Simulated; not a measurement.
# Cu2Bi2Ba2, PBE: a self-consistent calculation at fixed positions

Program: an electronic-structure code (development build), plane waves with its own PAW datasets. The cell matches entry 1527798 of the Crystallography Open Database, at 0.999 times its volume per atom.

## Input

Lengths are in Å, energies in eV and positions fractional. Keys for the starting density, mixing and convergence are left out.

```yaml
crystal:
  lattice:
    - [4.723969, 0.0, 0.0]
    - [-2.361985, 4.091081, 0.0]
    - [0.0, 0.0, 9.433944]
  atoms:
    - { symbol: Cu, position: [0.3333, 0.6667, 0.75] }
    - { symbol: Cu, position: [0.6666, 0.3333, 0.25] }
    - { symbol: Bi, position: [0.3333, 0.6667, 0.25] }
    - { symbol: Bi, position: [0.6666, 0.3333, 0.75] }
    - { symbol: Ba, position: [0.0, 0.0, 0.0] }
    - { symbol: Ba, position: [0.0, 0.0, 0.5] }
kpoints:
  mp_grid: { grid: [5, 5, 2], shift: [0.0, 0.0, 0.5] }
magnetization:
  spin_polarized: false
scf:
  occupations: { method: fermi_dirac }
  lower_state_search: "off"
hamiltonian:
  pseudopotentials: { kind: paw }
  xc: pbe
basis:
  ecutwfc: 420
```

## Result

- Free energy: -49945.8589 eV per cell, -8324.3098 eV per atom (its zero depends on the PAW datasets)
- Energy extrapolated to zero smearing: -49945.8371 eV per cell
- Valence electrons: 88
- k-points at the start of the run: 9
- Spin: not polarised

Electrons near each atom are the smooth valence density's integral over a sphere (radii in Å: Cu 1.40, Bi 1.40, Ba 1.40). The spheres may overlap, only waves up to 11 Å⁻¹ are summed, and the values aren't ionic charges.

| Atom | Electrons |
|---|---|
| Cu 1 | 18.41 |
| Cu 2 | 18.41 |
| Bi 3 | 13.03 |
| Bi 4 | 13.03 |
| Ba 5 | 7.42 |
| Ba 6 | 7.42 |

Long-wave Fourier components of the smooth valence density, as the integral over the cell of the density times exp(-iG·r), in electrons:

| h k l | d, Å | Re | Im |
|---|---|---|---|
| 0 0 2 | 4.717 | -44.3 | 0.00 |
| 0 1 0 | 4.091 | -16.1 | 0.00 |
| 1 -1 0 | 4.091 | -16.1 | -0.01 |
| 1 0 0 | 4.091 | -16.1 | -0.01 |
| 0 1 1 | 3.753 | -10.5 | 0.00 |
| 0 1 -1 | 3.753 | 10.5 | 0.00 |
| 1 -1 1 | 3.753 | -10.5 | 0.00 |
| 1 -1 -1 | 3.753 | 10.5 | 0.00 |
| 1 0 1 | 3.753 | 10.5 | 0.00 |
| 1 0 -1 | 3.753 | -10.5 | 0.00 |
| 0 1 2 | 3.091 | 30.1 | 0.00 |
| 0 1 -2 | 3.091 | 30.1 | 0.00 |
| 1 0 2 | 3.091 | 30.1 | 0.01 |
| 1 0 -2 | 3.091 | 30.1 | 0.01 |

This state isn't known to be the ground state.
